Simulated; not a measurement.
# W2BiCuO8, PBE: a self-consistent calculation at fixed positions

Program: an electronic-structure code (development build), plane waves with its own PAW datasets. The cell matches entry 2002544 of the Crystallography Open Database, at 1.011 times its volume per atom.

## Input

Lengths are in Å, energies in eV and positions fractional. Keys for the starting density, mixing and convergence are left out.

```yaml
crystal:
  lattice:
    - [6.096192, 0.0, 0.0]
    - [-2.116123, 5.726757, 0.0]
    - [-0.163074, -2.105715, 4.558825]
  atoms:
    - { symbol: W, position: [0.0449, 0.6198, 0.3987] }
    - { symbol: W, position: [0.3816, 0.5812, 0.8943] }
    - { symbol: Bi, position: [0.7119, 0.0995, 0.6489] }
    - { symbol: Cu, position: [0.2125, 0.1007, 0.1463] }
    - { symbol: O, position: [0.167, 0.794, 0.186] }
    - { symbol: O, position: [0.943, 0.847, 0.621] }
    - { symbol: O, position: [0.796, 0.367, 0.119] }
    - { symbol: O, position: [0.204, 0.392, 0.102] }
    - { symbol: O, position: [0.497, 0.365, 0.647] }
    - { symbol: O, position: [0.66, 0.815, 0.096] }
    - { symbol: O, position: [0.047, 0.411, 0.617] }
    - { symbol: O, position: [0.371, 0.792, 0.685] }
kpoints:
  mp_grid: { grid: [3, 4, 4], shift: [0.0, 0.5, 0.5] }
magnetization:
  spin_polarized: false
scf:
  occupations: { method: fermi_dirac }
  lower_state_search: "off"
hamiltonian:
  pseudopotentials: { kind: paw }
  xc: pbe
basis:
  ecutwfc: 420
```

## Result

- Free energy: -44331.1829 eV per cell, -3694.2652 eV per atom (its zero depends on the PAW datasets)
- Energy extrapolated to zero smearing: -44331.1823 eV per cell
- Valence electrons: 110
- k-points at the start of the run: 24
- Spin: not polarised

Electrons near each atom are the smooth valence density's integral over a sphere (radii in Å: W 1.40, Bi 1.40, Cu 1.40, O 0.95). The spheres may overlap, only waves up to 11 Å⁻¹ are summed, and the values aren't ionic charges.

| Atom | Electrons |
|---|---|
| W 1 | 13.98 |
| W 2 | 13.61 |
| Bi 3 | 12.55 |
| Cu 4 | 18.68 |
| O 5 | 5.86 |
| O 6 | 5.80 |
| O 7 | 5.78 |
| O 8 | 5.80 |
| O 9 | 5.73 |
| O 10 | 5.76 |
| O 11 | 5.77 |
| O 12 | 5.78 |

Long-wave Fourier components of the smooth valence density, as the integral over the cell of the density times exp(-iG·r), in electrons:

| h k l | d, Å | Re | Im |
|---|---|---|---|
| 1 0 0 | 5.614 | 7.85 | -19.8 |
| 0 1 0 | 5.199 | -2.06 | 1.25 |
| 1 -1 0 | 4.874 | -5.29 | 4.28 |
| 0 0 1 | 4.559 | 5.09 | -2.76 |
| 0 1 -1 | 4.484 | 2.71 | 0.70 |
| 1 0 -1 | 3.923 | 5.48 | 2.45 |
| 1 -1 1 | 3.788 | -1.70 | -1.68 |
| 1 1 -1 | 3.275 | 16.5 | -36.7 |
| 1 0 1 | 3.249 | -23.0 | -28.9 |
| 1 1 0 | 3.238 | 1.43 | 4.20 |
| 2 -1 0 | 3.006 | -14.1 | -23.9 |
| 1 -1 -1 | 3.005 | 32.8 | 9.28 |
| 1 -2 1 | 2.903 | 17.4 | -27.9 |
| 0 1 1 | 2.881 | -0.52 | -8.91 |

This state isn't known to be the ground state.
